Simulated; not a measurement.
# PbPd3SBeO4, r2SCAN: a self-consistent calculation at fixed positions

Program: an electronic-structure code (development build), plane waves with its own PAW datasets. The cell is a stack of two films. It was generated, and needn't be a real material.

## Input

Lengths are in Å, energies in eV and positions fractional. Keys for the starting density, mixing and convergence are left out.

```yaml
crystal:
  lattice:
    - [4.908643, 0.048826, -0.04264]
    - [0.040841, 4.135182, -0.003128]
    - [-0.059735, -0.005239, 7.034145]
  atoms:
    - { symbol: Pb, position: [0.063491, 0.103083, 0.333205] }
    - { symbol: Pd, position: [0.352252, 0.600563, 0.11059] }
    - { symbol: Pd, position: [0.845455, 0.621589, 0.107554] }
    - { symbol: Pd, position: [0.575054, 0.118935, 0.325128] }
    - { symbol: S, position: [0.977637, 0.431387, 0.655326] }
    - { symbol: Be, position: [0.963185, 0.890655, 0.848741] }
    - { symbol: O, position: [0.200735, 0.263245, 0.549544] }
    - { symbol: O, position: [0.108212, 0.654276, 0.750101] }
    - { symbol: O, position: [0.736179, 0.535246, 0.535814] }
    - { symbol: O, position: [0.83641, 0.1602, 0.757568] }
kpoints:
  mp_grid: { grid: [4, 4, 3], shift: [0.0, 0.0, 0.0] }
magnetization:
  spin_polarized: false
scf:
  occupations: { method: fermi_dirac }
  lower_state_search: "off"
hamiltonian:
  pseudopotentials: { kind: paw }
  xc: r2scan
basis:
  ecutwfc: 500
```

## Result

- Free energy: -36141.1440 eV per cell, -3614.1144 eV per atom (its zero depends on the PAW datasets)
- Energy extrapolated to zero smearing: -36141.1112 eV per cell
- Valence electrons: 100
- k-points at the start of the run: 26
- Spin: not polarised

Electrons near each atom are the smooth valence density's integral over a sphere (radii in Å: Pb 1.40, Pd 1.40, S 1.32, Be 1.31, O 0.95). The spheres may overlap, only waves up to 11 Å⁻¹ are summed, and the values aren't ionic charges.

| Atom | Electrons |
|---|---|
| Pb 1 | 12.88 |
| Pd 2 | 17.41 |
| Pd 3 | 17.54 |
| Pd 4 | 17.53 |
| S 5 | 10.88 |
| Be 6 | 5.19 |
| O 7 | 6.20 |
| O 8 | 6.38 |
| O 9 | 5.91 |
| O 10 | 6.07 |

Long-wave Fourier components of the smooth valence density, as its integral over the cell times exp(-iG·r), in electrons:

| h k l | d, Å | Re | Im |
|---|---|---|---|
| 0 0 1 | 7.033 | -0.42 | -26.7 |
| 1 0 0 | 4.907 | 8.87 | 5.59 |
| 0 1 0 | 4.135 | -11.5 | -2.19 |
| 1 0 -1 | 4.057 | -2.25 | -15.3 |
| 1 0 1 | 3.993 | -0.12 | 13.3 |
| 0 1 -1 | 3.566 | -16.6 | 29.1 |
| 0 1 1 | 3.562 | -16.2 | 19.0 |
| 0 0 2 | 3.517 | -9.55 | -14.1 |
| 1 1 0 | 3.193 | -2.37 | 4.14 |
| 1 -1 0 | 3.131 | -4.63 | -0.52 |
| 1 1 -1 | 2.921 | 3.36 | 2.78 |
| 1 1 1 | 2.894 | 7.89 | 7.43 |
| 1 0 -2 | 2.882 | -0.58 | 2.24 |
| 1 -1 -1 | 2.872 | 2.61 | 6.01 |

This state isn't known to be the ground state.
